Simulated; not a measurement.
# Cl8PdHg2Rb2, PBE: a self-consistent calculation at fixed positions

Program: an electronic-structure code (development build), plane waves with its own PAW datasets. The cell is a known structure type with other elements put in, then strained and with its atoms displaced. It was generated, and needn't be a real material.

## Input

Lengths are in Å, energies in eV and positions fractional. Keys for the starting density, mixing and convergence are left out.

```yaml
crystal:
  lattice:
    - [5.840449, 3.524207, -0.103757]
    - [5.700142, -3.289895, -0.121671]
    - [3.513341, 0.043228, -9.280845]
  atoms:
    - { symbol: Cl, position: [0.899657, 0.914645, 0.691557] }
    - { symbol: Cl, position: [0.097643, 0.088552, 0.31109] }
    - { symbol: Pd, position: [0.986687, 0.007853, 0.988757] }
    - { symbol: Cl, position: [0.333942, 0.364884, 0.477804] }
    - { symbol: Cl, position: [0.662982, 0.643025, 0.498035] }
    - { symbol: Cl, position: [0.867013, 0.389173, 0.869192] }
    - { symbol: Cl, position: [0.587589, 0.133546, 0.143092] }
    - { symbol: Cl, position: [0.104273, 0.62735, 0.133795] }
    - { symbol: Cl, position: [0.374887, 0.888685, 0.876865] }
    - { symbol: Hg, position: [0.111127, 0.125823, 0.60738] }
    - { symbol: Hg, position: [0.860808, 0.852493, 0.40952] }
    - { symbol: Rb, position: [0.399044, 0.368525, 0.831711] }
    - { symbol: Rb, position: [0.598446, 0.579928, 0.158654] }
kpoints:
  mp_grid: { grid: [3, 3, 2], shift: [0.5, 0.5, 0.0] }
magnetization:
  spin_polarized: false
scf:
  occupations: { method: gaussian, width: 0.0368 }
  lower_state_search: "off"
hamiltonian:
  pseudopotentials: { kind: paw }
  xc: pbe
basis:
  ecutwfc: 420
```

## Result

- Free energy: -49782.9449 eV per cell, -3829.4573 eV per atom (its zero depends on the PAW datasets)
- Energy extrapolated to zero smearing: -49782.9449 eV per cell
- Valence electrons: 132
- k-points at the start of the run: 10
- Spin: not polarised

Electrons near each atom are the smooth valence density's integral over a sphere (radii in Å: Cl 1.28, Pd 1.40, Hg 1.40, Rb 1.40). The spheres may overlap, only waves up to 11 Å⁻¹ are summed, and the values aren't ionic charges.

| Atom | Electrons |
|---|---|
| Cl 1 | 6.25 |
| Cl 2 | 6.13 |
| Pd 3 | 17.30 |
| Cl 4 | 6.15 |
| Cl 5 | 6.32 |
| Cl 6 | 6.27 |
| Cl 7 | 6.17 |
| Cl 8 | 6.22 |
| Cl 9 | 6.22 |
| Hg 10 | 18.50 |
| Hg 11 | 18.57 |
| Rb 12 | 7.45 |
| Rb 13 | 7.47 |

Long-wave Fourier components of the smooth valence density, as its integral over the cell times exp(-iG·r), in electrons:

| h k l | d, Å | Re | Im |
|---|---|---|---|
| 0 0 1 | 9.210 | -5.33 | 1.41 |
| 1 0 0 | 5.854 | 31.7 | 3.07 |
| 0 1 0 | 5.644 | 29.5 | -1.10 |
| 1 1 1 | 5.627 | 36.6 | 2.53 |
| 1 0 1 | 5.453 | 5.72 | 2.65 |
| 1 1 0 | 5.353 | 14.9 | 0.70 |
| 0 1 1 | 5.313 | 11.3 | 1.12 |
| 0 0 2 | 4.605 | 19.6 | 2.47 |
| 1 0 -1 | 4.550 | -19.1 | -5.12 |
| 0 1 -1 | 4.431 | -18.4 | -7.23 |
| 1 1 2 | 4.391 | -8.09 | -2.88 |
| 1 0 2 | 4.027 | 4.18 | 2.89 |
| 1 1 -1 | 4.023 | 3.30 | -3.69 |
| 0 1 2 | 3.983 | 0.78 | 4.44 |

This state isn't known to be the ground state.
